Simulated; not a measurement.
# O12Bi4Ag4, r2SCAN: a self-consistent calculation at fixed positions

Program: an electronic-structure code (development build), plane waves with its own PAW datasets. The cell is disordered. It was generated, and needn't be a real material.

## Input

Lengths are in Å, energies in eV and positions fractional. Keys for the starting density, mixing and convergence are left out.

```yaml
crystal:
  lattice:
    - [6.045908, -0.354444, 1.390594]
    - [0.780826, 7.307752, -0.723399]
    - [-0.803155, 0.447135, 6.819667]
  atoms:
    - { symbol: O, position: [0.929611, 0.543501, 0.272317] }
    - { symbol: O, position: [0.128796, 0.191128, 0.832933] }
    - { symbol: O, position: [0.312428, 0.004212, 0.926991] }
    - { symbol: O, position: [0.025009, 0.404442, 0.993305] }
    - { symbol: O, position: [0.762472, 0.53763, 0.037375] }
    - { symbol: O, position: [0.771263, 0.276343, 0.867252] }
    - { symbol: O, position: [0.200674, 0.863089, 0.684801] }
    - { symbol: O, position: [0.027795, 0.798351, 0.226503] }
    - { symbol: O, position: [0.59913, 0.085621, 0.958145] }
    - { symbol: O, position: [0.0147, 0.982178, 0.036455] }
    - { symbol: O, position: [0.990518, 0.900608, 0.496881] }
    - { symbol: O, position: [0.909526, 0.804852, 0.801428] }
    - { symbol: Bi, position: [0.598467, 0.926141, 0.627083] }
    - { symbol: Bi, position: [0.496529, 0.336183, 0.599357] }
    - { symbol: Bi, position: [0.643502, 0.840745, 0.17792] }
    - { symbol: Bi, position: [0.410044, 0.388686, 0.042289] }
    - { symbol: Ag, position: [0.794454, 0.227674, 0.228714] }
    - { symbol: Ag, position: [0.255007, 0.097056, 0.320362] }
    - { symbol: Ag, position: [0.294688, 0.645733, 0.400822] }
    - { symbol: Ag, position: [0.988327, 0.386117, 0.583735] }
kpoints:
  mp_grid: { grid: [3, 3, 3], shift: [0.5, 0.0, 0.5] }
magnetization:
  spin_polarized: false
scf:
  occupations: { method: fermi_dirac }
  lower_state_search: "off"
hamiltonian:
  pseudopotentials: { kind: paw }
  xc: r2scan
basis:
  ecutwfc: 500
```

## Result

- Free energy: -86834.7139 eV per cell, -4341.7357 eV per atom (its zero depends on the PAW datasets)
- Energy extrapolated to zero smearing: -86834.5066 eV per cell
- Valence electrons: 208
- k-points at the start of the run: 14
- Spin: not polarised

Electrons near each atom are the smooth valence density's integral over a sphere (radii in Å: O 0.95, Bi 1.40, Ag 1.40). The spheres may overlap, only waves up to 11 Å⁻¹ are summed, and the values aren't ionic charges.

| Atom | Electrons |
|---|---|
| O 1 | 5.32 |
| O 2 | 5.28 |
| O 3 | 5.30 |
| O 4 | 5.33 |
| O 5 | 5.37 |
| O 6 | 5.39 |
| O 7 | 5.29 |
| O 8 | 5.30 |
| O 9 | 5.46 |
| O 10 | 5.27 |
| O 11 | 5.33 |
| O 12 | 5.26 |
| Bi 13 | 12.59 |
| Bi 14 | 12.75 |
| Bi 15 | 12.61 |
| Bi 16 | 12.59 |
| Ag 17 | 17.91 |
| Ag 18 | 17.89 |
| Ag 19 | 17.93 |
| Ag 20 | 17.84 |

Long-wave Fourier components of the smooth valence density, as the integral over the cell of the density times exp(-iG·r), in electrons:

| h k l | d, Å | Re | Im |
|---|---|---|---|
| 0 1 0 | 7.374 | 8.46 | -23.1 |
| 0 0 1 | 6.836 | -7.89 | -22.4 |
| 1 0 0 | 6.177 | 7.74 | -2.44 |
| 0 1 -1 | 5.138 | 1.23 | -9.35 |
| 0 1 1 | 4.897 | 11.0 | -11.4 |
| 1 0 1 | 4.845 | -4.96 | 19.0 |
| 1 1 0 | 4.805 | -0.93 | -2.62 |
| 1 -1 0 | 4.668 | -15.4 | 0.04 |
| 1 0 -1 | 4.359 | -1.52 | 20.9 |
| 1 -1 1 | 4.070 | 16.9 | -9.24 |
| 1 1 1 | 4.029 | -6.17 | -10.2 |
| 1 1 -1 | 3.840 | 0.51 | 11.1 |
| 0 2 0 | 3.687 | -4.65 | 26.3 |
| 1 -1 -1 | 3.671 | 12.8 | -10.5 |

This state isn't known to be the ground state.
